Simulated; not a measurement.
# KBr, r2SCAN: a self-consistent calculation at fixed positions

Program: an electronic-structure code (development build), plane waves with its own PAW datasets. The cell is a known structure type with other elements put in, then strained and with its atoms displaced. It was generated, and needn't be a real material.

## Input

Lengths are in Å, energies in eV and positions fractional. Keys for the starting density, mixing and convergence are left out.

```yaml
crystal:
  lattice:
    - [0.008401, 3.309345, 3.3055]
    - [3.32065, 0.012111, 3.301791]
    - [3.302023, 3.287009, 0.030738]
  atoms:
    - { symbol: K, position: [0.972333, 0.074493, 0.006061] }
    - { symbol: Br, position: [0.55555, 0.452465, 0.451881] }
kpoints:
  mp_grid: { grid: [5, 5, 5], shift: [0.5, 0.5, 0.0] }
magnetization:
  spin_polarized: false
scf:
  occupations: { method: fermi_dirac }
  lower_state_search: "off"
hamiltonian:
  pseudopotentials: { kind: paw }
  xc: r2scan
basis:
  ecutwfc: 500
```

## Result

- Free energy: -4338.9664 eV per cell, -2169.4832 eV per atom (its zero depends on the PAW datasets)
- Energy extrapolated to zero smearing: -4338.9664 eV per cell
- Valence electrons: 16
- k-points at the start of the run: 63
- Spin: not polarised

Electrons near each atom are the smooth valence density's integral over a sphere (radii in Å: K 1.40, Br 1.40). The spheres may overlap, only waves up to 11 Å⁻¹ are summed, and the values aren't ionic charges.

| Atom | Electrons |
|---|---|
| K 1 | 7.87 |
| Br 2 | 6.16 |

Long-wave Fourier components of the smooth valence density, as its integral over the cell times exp(-iG·r), in electrons:

| h k l | d, Å | Re | Im |
|---|---|---|---|
| 1 1 1 | 3.825 | 1.66 | -3.03 |
| 1 0 0 | 3.812 | 2.03 | 2.48 |
| 0 1 0 | 3.807 | 1.41 | -3.96 |
| 0 0 1 | 3.778 | 2.06 | -1.46 |
| 0 1 1 | 3.307 | 7.64 | -0.68 |
| 1 0 1 | 3.292 | 8.85 | 0.58 |
| 1 1 0 | 3.288 | 8.65 | -1.75 |
| 1 2 1 | 2.341 | 3.94 | -1.95 |
| 2 1 1 | 2.339 | 5.26 | -0.75 |
| 1 -1 0 | 2.337 | 4.24 | 1.37 |
| 1 1 2 | 2.329 | 4.78 | -0.58 |
| 1 0 -1 | 2.322 | 4.84 | -0.10 |
| 0 1 -1 | 2.314 | 4.87 | -1.57 |
| 1 2 2 | 1.997 | 1.54 | -2.73 |

This state isn't known to be the ground state.
